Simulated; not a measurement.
# MnS4Sc, r2SCAN: a self-consistent calculation at fixed positions

Program: an electronic-structure code (development build), plane waves with its own PAW datasets. The system is an isolated atom, molecule or cluster in a periodic box.

## Input

Lengths are in Å, energies in eV and positions fractional. Keys for the starting density, mixing and convergence are left out.

```yaml
crystal:
  lattice:
    - [14.86584, 0.0, 0.0]
    - [0.0, 14.86584, 0.0]
    - [0.0, 0.0, 14.86584]
  atoms:
    - { symbol: Mn, position: [0.5, 0.5, 0.5], spin: 4.5 }
    - { symbol: S, position: [0.59063603, 0.59063603, 0.40936397] }
    - { symbol: S, position: [0.40936397, 0.59063603, 0.59063603] }
    - { symbol: S, position: [0.40936397, 0.40936397, 0.40936397] }
    - { symbol: Sc, position: [0.414410336, 0.414410336, 0.243231009] }
    - { symbol: S, position: [0.580543297, 0.419456703, 0.238184642] }
kpoints:
  mp_grid: { grid: [1, 1, 1], shift: [0.0, 0.0, 0.0] }
magnetization:
  spin_polarized: true
scf:
  occupations: { method: fermi_dirac, width: 0.0356 }
hamiltonian:
  pseudopotentials: { kind: paw }
  xc: r2scan
basis:
  ecutwfc: 500
```

## Result

- Free energy: -9665.2633 eV per cell, -1610.8772 eV per atom (its zero depends on the PAW datasets)
- Energy extrapolated to zero smearing: -9665.2607 eV per cell
- Valence electrons: 50
- k-points at the start of the run: 1
- Spin: collinear
- Total spin moment of the cell: about 2.0 μB

Electrons near each atom are the smooth valence density's integral over a sphere (radii in Å: Mn 1.40, S 1.32, Sc 1.40). The spheres may overlap, only waves up to 11 Å⁻¹ are summed, and the values aren't ionic charges. The spin moments are the program's own, from other spheres that don't overlap.

| Atom | Electrons | Spin moment, μB |
|---|---|---|
| Mn 1 | 14.05 | 3.80 |
| S 2 | 4.97 | -0.64 |
| S 3 | 4.99 | -0.61 |
| S 4 | 5.27 | -0.08 |
| Sc 5 | 9.39 | 0.07 |
| S 6 | 5.06 | -0.18 |

Long-wave Fourier components of the smooth valence density, as its integral over the cell times exp(-iG·r), in electrons:

| h k l | d, Å | Re | Im |
|---|---|---|---|
| 0 0 1 | 14.866 | -28.8 | -19.4 |
| 0 1 0 | 14.866 | -43.6 | -4.94 |
| 1 0 0 | 14.866 | -43.6 | -5.32 |
| 0 1 1 | 10.512 | 16.2 | 13.3 |
| 0 1 -1 | 10.512 | 35.4 | -19.2 |
| 1 0 1 | 10.512 | 25.4 | 19.2 |
| 1 0 -1 | 10.512 | 26.1 | -13.4 |
| 1 1 0 | 10.512 | 35.5 | 8.65 |
| 1 -1 0 | 10.512 | 41.0 | 0.12 |
| 1 1 1 | 8.583 | -13.5 | -9.86 |
| 1 1 -1 | 8.583 | -30.2 | 10.1 |
| 1 -1 1 | 8.583 | -32.4 | -22.1 |
| 1 -1 -1 | 8.583 | -17.0 | 12.6 |
| 0 0 2 | 7.433 | 5.76 | 3.69 |

This state isn't known to be the ground state.
